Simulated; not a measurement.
# F8Na2Au2OsK2O6H4, PBE: a self-consistent calculation at fixed positions

Program: an electronic-structure code (development build), plane waves with its own PAW datasets. The cell is a stack of two films. It was generated, and needn't be a real material.

## Input

Lengths are in Å, energies in eV and positions fractional. Keys for the starting density, mixing and convergence are left out.

```yaml
crystal:
  lattice:
    - [6.630083, -0.012688, 0.024694]
    - [2.588271, -5.133218, -0.060468]
    - [0.039852, 0.142963, 10.432752]
  atoms:
    - { symbol: F, position: [0.231091, 0.599897, 0.412089] }
    - { symbol: F, position: [0.00486, 0.82185, 0.168245] }
    - { symbol: F, position: [0.056745, 0.308648, 0.241061] }
    - { symbol: F, position: [0.293707, 0.028129, 0.494731] }
    - { symbol: F, position: [0.692819, 0.849891, 0.352855] }
    - { symbol: F, position: [0.481857, 0.111612, 0.102511] }
    - { symbol: F, position: [0.425782, 0.632432, 0.033331] }
    - { symbol: F, position: [0.632798, 0.379186, 0.285994] }
    - { symbol: Na, position: [0.727008, 0.645418, 0.144291] }
    - { symbol: Na, position: [0.968747, 0.021809, 0.390256] }
    - { symbol: Au, position: [0.344783, 0.350818, 0.25865] }
    - { symbol: Au, position: [0.131173, 0.927145, 0.012175] }
    - { symbol: Os, position: [0.478841, 0.001115, 0.741347] }
    - { symbol: K, position: [0.87928, 0.278786, 0.630716] }
    - { symbol: K, position: [0.124488, 0.681043, 0.842551] }
    - { symbol: O, position: [0.773907, 0.85048, 0.659247] }
    - { symbol: O, position: [0.218871, 0.116802, 0.815754] }
    - { symbol: O, position: [0.620526, 0.175856, 0.849104] }
    - { symbol: O, position: [0.622856, 0.681944, 0.845742] }
    - { symbol: O, position: [0.372084, 0.796901, 0.632259] }
    - { symbol: O, position: [0.362502, 0.32808, 0.637421] }
    - { symbol: H, position: [0.695304, 0.270231, 0.896647] }
    - { symbol: H, position: [0.689534, 0.518991, 0.896037] }
    - { symbol: H, position: [0.309844, 0.707558, 0.576395] }
    - { symbol: H, position: [0.307216, 0.442634, 0.572865] }
kpoints:
  mp_grid: { grid: [3, 4, 2], shift: [0.5, 0.5, 0.0] }
magnetization:
  spin_polarized: false
scf:
  occupations: { method: fermi_dirac }
  lower_state_search: "off"
hamiltonian:
  pseudopotentials: { kind: paw }
  xc: pbe
basis:
  ecutwfc: 420
```

## Result

- Free energy: -53653.4997 eV per cell, -2146.1400 eV per atom (its zero depends on the PAW datasets)
- Energy extrapolated to zero smearing: -53653.3786 eV per cell
- Valence electrons: 186
- k-points at the start of the run: 12
- Spin: not polarised

Electrons near each atom are the smooth valence density's integral over a sphere (radii in Å: F 0.96, Na 1.40, Au 1.40, Os 1.40, K 1.40, O 0.95, H 0.66). The spheres may overlap, only waves up to 11 Å⁻¹ are summed, and the values aren't ionic charges.

| Atom | Electrons |
|---|---|
| F 1 | 6.67 |
| F 2 | 6.65 |
| F 3 | 6.64 |
| F 4 | 6.58 |
| F 5 | 6.56 |
| F 6 | 6.62 |
| F 7 | 6.73 |
| F 8 | 6.64 |
| Na 9 | 8.25 |
| Na 10 | 8.25 |
| Au 11 | 17.79 |
| Au 12 | 17.99 |
| Os 13 | 15.65 |
| K 14 | 7.81 |
| K 15 | 8.18 |
| O 16 | 5.53 |
| O 17 | 5.76 |
| O 18 | 5.79 |
| O 19 | 5.82 |
| O 20 | 5.78 |
| O 21 | 5.88 |
| H 22 | 0.92 |
| H 23 | 0.96 |
| H 24 | 0.99 |
| H 25 | 1.20 |

Long-wave Fourier components of the smooth valence density, as its integral over the cell times exp(-iG·r), in electrons:

| h k l | d, Å | Re | Im |
|---|---|---|---|
| 0 0 1 | 10.430 | 9.30 | -7.56 |
| 1 0 0 | 5.914 | -16.4 | -26.4 |
| 0 0 2 | 5.215 | -26.5 | -3.46 |
| 1 1 0 | 5.212 | 0.65 | 6.25 |
| 1 0 1 | 5.187 | -0.96 | -15.4 |
| 0 1 0 | 5.127 | 22.5 | 4.10 |
| 1 0 -1 | 5.103 | 2.92 | 9.41 |
| 1 1 -1 | 4.683 | -5.43 | 3.70 |
| 0 1 -1 | 4.652 | 11.3 | -7.52 |
| 1 1 1 | 4.642 | 26.7 | -11.8 |
| 0 1 1 | 4.552 | -6.10 | 35.9 |
| 1 0 2 | 3.949 | 18.2 | -7.81 |
| 1 0 -2 | 3.875 | 15.1 | -17.9 |
| 0 1 -2 | 3.707 | 13.4 | 22.5 |

This state isn't known to be the ground state.
